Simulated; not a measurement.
# Ba2Hg, a composed functional: a self-consistent calculation at fixed positions

Program: an electronic-structure code (development build), plane waves with its own PAW datasets. The cell is strained, with displaced atoms. It was generated, and needn't be a real material.

## Input

Lengths are in Å, energies in eV and positions fractional. Keys for the starting density, mixing and convergence are left out.

```yaml
crystal:
  lattice:
    - [-0.004769, 4.189776, 0.001504]
    - [4.186166, -0.004769, 0.004305]
    - [2.082915, 2.089784, -7.671607]
  atoms:
    - { symbol: Ba, position: [0.391793, 0.332427, 0.228744] }
    - { symbol: Ba, position: [0.531373, 0.634579, 0.7482] }
    - { symbol: Hg, position: [0.875312, 0.027518, 0.982686] }
kpoints:
  mp_grid: { grid: [5, 5, 3], shift: [0.5, 0.5, 0.5] }
magnetization:
  spin_polarized: false
scf:
  occupations: { method: fermi_dirac }
  lower_state_search: "off"
hamiltonian:
  pseudopotentials: { kind: paw }
  xc: { exchange: b88, correlation: lyp }
basis:
  ecutwfc: 420
```

## Result

- Free energy: -25778.3077 eV per cell, -8592.7692 eV per atom (its zero depends on the PAW datasets)
- Energy extrapolated to zero smearing: -25778.2573 eV per cell
- Valence electrons: 40
- k-points at the start of the run: 38
- Spin: not polarised

Electrons near each atom are the smooth valence density's integral over a sphere (radii in Å: Ba 1.40, Hg 1.40). The spheres may overlap, only waves up to 11 Å⁻¹ are summed, and the values aren't ionic charges.

| Atom | Electrons |
|---|---|
| Ba 1 | 7.39 |
| Ba 2 | 7.38 |
| Hg 3 | 18.68 |

Long-wave Fourier components of the smooth valence density, as its integral over the cell times exp(-iG·r), in electrons:

| h k l | d, Å | Re | Im |
|---|---|---|---|
| 0 0 1 | 7.675 | 19.5 | 2.09 |
| 1 0 0 | 4.043 | 1.72 | 8.56 |
| 1 0 1 | 4.041 | 4.81 | 10.4 |
| 0 1 0 | 4.041 | 9.02 | -3.26 |
| 0 1 1 | 4.037 | 6.62 | -2.53 |
| 0 0 2 | 3.837 | 4.87 | 1.79 |
| 0 1 -1 | 3.243 | 18.7 | -3.50 |
| 1 0 -1 | 3.243 | 13.1 | 8.82 |
| 1 0 2 | 3.240 | 13.2 | 13.7 |
| 0 1 2 | 3.237 | 16.8 | 1.46 |
| 1 -1 0 | 2.965 | 12.9 | 10.9 |
| 1 1 1 | 2.958 | 15.3 | 10.8 |
| 1 -1 1 | 2.766 | 2.96 | 9.54 |
| 1 -1 -1 | 2.765 | 10.7 | 8.89 |

This state isn't known to be the ground state.
